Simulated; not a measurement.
# Li4Dy4O8, a composed functional: a self-consistent calculation at fixed positions

Program: an electronic-structure code (development build), plane waves with its own PAW datasets. The cell is strained, with displaced atoms. It was generated, and needn't be a real material.

## Input

Lengths are in Å, energies in eV and positions fractional. Keys for the starting density, mixing and convergence are left out.

```yaml
crystal:
  lattice:
    - [6.075884, 0.004417, -0.038308]
    - [0.004385, 6.005543, -0.001481]
    - [-3.040491, -0.003505, 5.423824]
  atoms:
    - { symbol: Li, position: [0.257787, 0.625124, 0.00448] }
    - { symbol: Li, position: [0.737006, 0.109565, 0.503799] }
    - { symbol: Li, position: [0.746051, 0.368408, 0.985939] }
    - { symbol: Li, position: [0.249645, 0.875073, 0.509249] }
    - { symbol: Dy, position: [0.257735, 0.134937, 0.988262] }
    - { symbol: Dy, position: [0.736899, 0.63796, 0.491926] }
    - { symbol: Dy, position: [0.751408, 0.870865, 0.002702] }
    - { symbol: Dy, position: [0.236567, 0.384489, 0.496025] }
    - { symbol: O, position: [0.978641, 0.156541, 0.181025] }
    - { symbol: O, position: [0.975044, 0.651894, 0.265992] }
    - { symbol: O, position: [0.991333, 0.840639, 0.786058] }
    - { symbol: O, position: [0.990013, 0.348606, 0.697519] }
    - { symbol: O, position: [0.456239, 0.104856, 0.746116] }
    - { symbol: O, position: [0.552465, 0.60194, 0.743839] }
    - { symbol: O, position: [0.54773, 0.894977, 0.227877] }
    - { symbol: O, position: [0.456611, 0.39652, 0.246808] }
kpoints:
  mp_grid: { grid: [4, 3, 4], shift: [0.0, 0.0, 0.0] }
magnetization:
  spin_polarized: false
scf:
  occupations: { method: fermi_dirac }
  lower_state_search: "off"
hamiltonian:
  pseudopotentials: { kind: paw }
  xc: { exchange: b88, correlation: lyp }
basis:
  ecutwfc: 420
```

## Result

- Free energy: -47893.6780 eV per cell, -2993.3549 eV per atom (its zero depends on the PAW datasets)
- Energy extrapolated to zero smearing: -47892.6223 eV per cell
- Valence electrons: 140
- k-points at the start of the run: 26
- Spin: not polarised

Electrons near each atom are the smooth valence density's integral over a sphere (radii in Å: Li 1.40, Dy 1.40, O 0.95). The spheres may overlap, only waves up to 11 Å⁻¹ are summed, and the values aren't ionic charges.

| Atom | Electrons |
|---|---|
| Li 1 | 3.17 |
| Li 2 | 3.08 |
| Li 3 | 3.43 |
| Li 4 | 3.03 |
| Dy 5 | 18.19 |
| Dy 6 | 18.28 |
| Dy 7 | 18.38 |
| Dy 8 | 18.12 |
| O 9 | 5.71 |
| O 10 | 5.76 |
| O 11 | 5.71 |
| O 12 | 5.71 |
| O 13 | 5.72 |
| O 14 | 5.73 |
| O 15 | 5.76 |
| O 16 | 5.72 |

Long-wave Fourier components of the smooth valence density, as the integral over the cell of the density times exp(-iG·r), in electrons:

| h k l | d, Å | Re | Im |
|---|---|---|---|
| 0 1 0 | 6.005 | -1.03 | 1.36 |
| 0 0 1 | 5.404 | 1.81 | 0.20 |
| 1 0 -1 | 5.312 | -2.48 | 0.25 |
| 1 0 0 | 5.281 | -0.10 | 2.81 |
| 0 1 -1 | 4.018 | 37.2 | -3.21 |
| 0 1 1 | 4.016 | 40.3 | 0.09 |
| 1 1 -1 | 3.982 | -3.33 | 0.98 |
| 1 -1 -1 | 3.976 | -2.88 | -2.21 |
| 1 1 0 | 3.968 | -41.8 | 0.92 |
| 1 -1 0 | 3.964 | 40.2 | 2.75 |
| 1 0 -2 | 3.108 | -0.27 | -0.23 |
| 1 0 1 | 3.090 | 2.06 | 0.49 |
| 2 0 -1 | 3.038 | -0.43 | 5.92 |
| 0 2 0 | 3.003 | -4.47 | 0.15 |

This state isn't known to be the ground state. Spin polarisation was switched off, and a magnetic state may lie much lower.
